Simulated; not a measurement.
# Li2Ir4Si4, PBE: a self-consistent calculation at fixed positions

Program: an electronic-structure code (development build), plane waves with its own PAW datasets. The cell is a known structure type with other elements put in, at an estimated volume. It was generated, and needn't be a real material.

## Input

Lengths are in Å, energies in eV and positions fractional. Keys for the starting density, mixing and convergence are left out.

```yaml
crystal:
  lattice:
    - [3.871884, 0.0, 0.0]
    - [0.0, 3.871884, 0.0]
    - [0.0, 0.0, 9.29309]
  atoms:
    - { symbol: Li, position: [0.25, 0.25, 0.7474] }
    - { symbol: Li, position: [0.75, 0.75, 0.2526] }
    - { symbol: Ir, position: [0.25, 0.25, 0.3724] }
    - { symbol: Ir, position: [0.75, 0.75, 0.6276] }
    - { symbol: Si, position: [0.75, 0.25, 0.5] }
    - { symbol: Si, position: [0.25, 0.75, 0.5] }
    - { symbol: Si, position: [0.25, 0.25, 0.1328] }
    - { symbol: Si, position: [0.75, 0.75, 0.8672] }
    - { symbol: Ir, position: [0.75, 0.25, 0.0] }
    - { symbol: Ir, position: [0.25, 0.75, 0.0] }
kpoints:
  mp_grid: { grid: [5, 5, 2], shift: [0.5, 0.5, 0.0] }
magnetization:
  spin_polarized: false
scf:
  occupations: { method: fermi_dirac }
  lower_state_search: "off"
hamiltonian:
  pseudopotentials: { kind: paw }
  xc: pbe
basis:
  ecutwfc: 420
```

## Result

- Free energy: -50698.3762 eV per cell, -5069.8376 eV per atom (its zero depends on the PAW datasets)
- Energy extrapolated to zero smearing: -50698.3283 eV per cell
- Valence electrons: 90
- k-points at the start of the run: 12
- Spin: not polarised

Electrons near each atom are the smooth valence density's integral over a sphere (radii in Å: Li 1.40, Ir 1.40, Si 1.40). The spheres may overlap, only waves up to 11 Å⁻¹ are summed, and the values aren't ionic charges.

| Atom | Electrons |
|---|---|
| Li 1 | 2.75 |
| Li 2 | 2.75 |
| Ir 3 | 16.74 |
| Ir 4 | 16.74 |
| Si 5 | 4.53 |
| Si 6 | 4.53 |
| Si 7 | 4.72 |
| Si 8 | 4.72 |
| Ir 9 | 16.59 |
| Ir 10 | 16.59 |

Long-wave Fourier components of the smooth valence density, as its integral over the cell times exp(-iG·r), in electrons:

| h k l | d, Å | Re | Im |
|---|---|---|---|
| 0 0 1 | 9.293 | 7.40 | 0.00 |
| 0 0 2 | 4.646 | 25.6 | 0.00 |
| 0 1 1 | 3.574 | -15.0 | 0.00 |
| 0 1 -1 | 3.574 | 15.0 | 0.00 |
| 1 0 1 | 3.574 | -15.0 | 0.00 |
| 1 0 -1 | 3.574 | 15.0 | 0.00 |
| 0 0 3 | 3.098 | 31.6 | 0.00 |
| 0 1 2 | 2.974 | 17.6 | 0.00 |
| 0 1 -2 | 2.974 | -17.6 | 0.00 |
| 1 0 2 | 2.974 | 17.6 | 0.00 |
| 1 0 -2 | 2.974 | -17.6 | 0.00 |
| 1 1 0 | 2.738 | -3.52 | 0.00 |
| 1 -1 0 | 2.738 | 3.52 | 0.00 |
| 1 1 1 | 2.626 | 27.0 | 0.00 |

This state isn't known to be the ground state.
